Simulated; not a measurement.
# LaCuGa3, a composed functional: a self-consistent calculation at fixed positions

Program: an electronic-structure code (development build), plane waves with its own PAW datasets. The cell is strained, with displaced atoms. It was generated, and needn't be a real material.

## Input

Lengths are in Å, energies in eV and positions fractional. Keys for the starting density, mixing and convergence are left out.

```yaml
crystal:
  lattice:
    - [0.004985, 4.366894, 0.011251]
    - [4.353114, 0.004985, -0.007662]
    - [2.188394, 2.172218, -5.278394]
  atoms:
    - { symbol: La, position: [0.144779, 0.136479, 0.731707] }
    - { symbol: Cu, position: [0.494882, 0.509681, 0.978231] }
    - { symbol: Ga, position: [0.84822, 0.369877, 0.246114] }
    - { symbol: Ga, position: [0.373331, 0.874731, 0.228344] }
    - { symbol: Ga, position: [0.764835, 0.764691, 0.454569] }
kpoints:
  mp_grid: { grid: [5, 5, 4], shift: [0.5, 0.0, 0.0] }
magnetization:
  spin_polarized: false
scf:
  occupations: { method: fermi_dirac, width: 0.1215 }
  lower_state_search: "off"
hamiltonian:
  pseudopotentials: { kind: paw }
  xc: { exchange: r2scan, correlation: pbesol }
basis:
  ecutwfc: 500
```

## Result

- Free energy: -24299.2820 eV per cell, -4859.8564 eV per atom (its zero depends on the PAW datasets)
- Energy extrapolated to zero smearing: -24299.2328 eV per cell
- Valence electrons: 69
- k-points at the start of the run: 51
- Spin: not polarised

Electrons near each atom are the smooth valence density's integral over a sphere (radii in Å: La 1.40, Cu 1.40, Ga 1.40). The spheres may overlap, only waves up to 11 Å⁻¹ are summed, and the values aren't ionic charges.

| Atom | Electrons |
|---|---|
| La 1 | 8.12 |
| Cu 2 | 18.54 |
| Ga 3 | 12.19 |
| Ga 4 | 12.16 |
| Ga 5 | 12.29 |

Long-wave Fourier components of the smooth valence density, as its integral over the cell times exp(-iG·r), in electrons:

| h k l | d, Å | Re | Im |
|---|---|---|---|
| 0 0 1 | 5.280 | 7.23 | -15.9 |
| 1 0 0 | 4.043 | -13.0 | 6.29 |
| 0 1 1 | 4.030 | -9.70 | -6.50 |
| 1 0 1 | 4.028 | -9.56 | -8.52 |
| 0 1 0 | 4.020 | -11.2 | 6.71 |
| 1 1 1 | 3.087 | 9.75 | -1.27 |
| 1 -1 0 | 3.079 | 9.55 | -0.20 |
| 1 0 -1 | 2.748 | -21.6 | -10.0 |
| 0 1 2 | 2.742 | -19.0 | 5.75 |
| 1 0 2 | 2.734 | -20.3 | 5.86 |
| 0 1 -1 | 2.732 | -18.6 | -6.35 |
| 1 -1 -1 | 2.667 | 4.92 | -18.2 |
| 1 1 0 | 2.666 | 6.57 | -18.7 |
| 1 1 2 | 2.663 | 0.85 | 19.6 |

This state isn't known to be the ground state.
